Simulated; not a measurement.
# FeO3Bi, CAM-B3LYP: a self-consistent calculation at fixed positions

Program: an electronic-structure code (development build), plane waves with its own PAW datasets. The cell matches entry 1531017 of the Crystallography Open Database, at 0.970 times its volume per atom.

## Input

Lengths are in Å, energies in eV and positions fractional. Keys for the starting density, mixing and convergence are left out.

```yaml
crystal:
  lattice:
    - [3.91206269, 0.0, 0.0]
    - [0.02731119, 3.9119637, 0.0]
    - [0.02731119, 0.02712311, 3.91187461]
  atoms:
    - { symbol: Fe, position: [0.5, 0.5, 0.5] }
    - { symbol: O, position: [0.0, 0.5, 0.5] }
    - { symbol: O, position: [0.5, 0.0, 0.5] }
    - { symbol: O, position: [0.5, 0.5, 0.0] }
    - { symbol: Bi, position: [0.0, 0.0, 0.0] }
kpoints:
  mp_grid: { grid: [3, 3, 3], shift: [0, 0, 0] }
magnetization:
  spin_polarized: false
scf:
  occupations: { method: fermi_dirac, width: 0.0316 }
hamiltonian:
  pseudopotentials: { kind: paw }
  xc: cam_b3lyp
basis:
  ecutwfc: 420
```

## Result

The hybrid ran on the mesh above. Its free energy and density were then corrected to a 5×5×5 mesh, by adding the change that a BLYP run showed between the two meshes.

- Free energy: -18621.0720 eV per cell, -3724.2144 eV per atom (its zero depends on the PAW datasets)
- Valence electrons: 49
- k-points at the start of the run: 6
- Spin: not polarised

Electrons near each atom are the smooth valence density's integral over a sphere (radii in Å: Fe 1.40, O 0.95, Bi 1.40). The spheres may overlap, only waves up to 11 Å⁻¹ are summed, and the values aren't ionic charges.

| Atom | Electrons |
|---|---|
| Fe 1 | 16.51 |
| O 2 | 5.67 |
| O 3 | 5.67 |
| O 4 | 5.67 |
| Bi 5 | 12.25 |

Long-wave Fourier components of the smooth valence density, as its integral over the cell times exp(-iG·r), in electrons:

| h k l | d, Å | Re | Im |
|---|---|---|---|
| 0 0 1 | 3.912 | -8.18 | 0.00 |
| 0 1 0 | 3.912 | -8.18 | 0.00 |
| 1 0 0 | 3.912 | -8.18 | 0.00 |
| 1 0 1 | 2.776 | 13.6 | 0.00 |
| 0 1 1 | 2.776 | 13.6 | 0.00 |
| 1 1 0 | 2.776 | 13.6 | 0.00 |
| 0 1 -1 | 2.757 | 13.5 | 0.00 |
| 1 0 -1 | 2.757 | 13.5 | 0.00 |
| 1 -1 0 | 2.757 | 13.5 | 0.00 |
| 1 1 1 | 2.274 | 6.81 | 0.00 |
| 1 1 -1 | 2.253 | 6.70 | 0.00 |
| 1 -1 1 | 2.253 | 6.70 | 0.00 |
| 1 -1 -1 | 2.253 | 6.70 | 0.00 |
| 0 0 2 | 1.956 | 21.2 | 0.00 |

A later search on this cell and these settings reached a state 32 meV per atom lower, so the state above isn't the ground state.
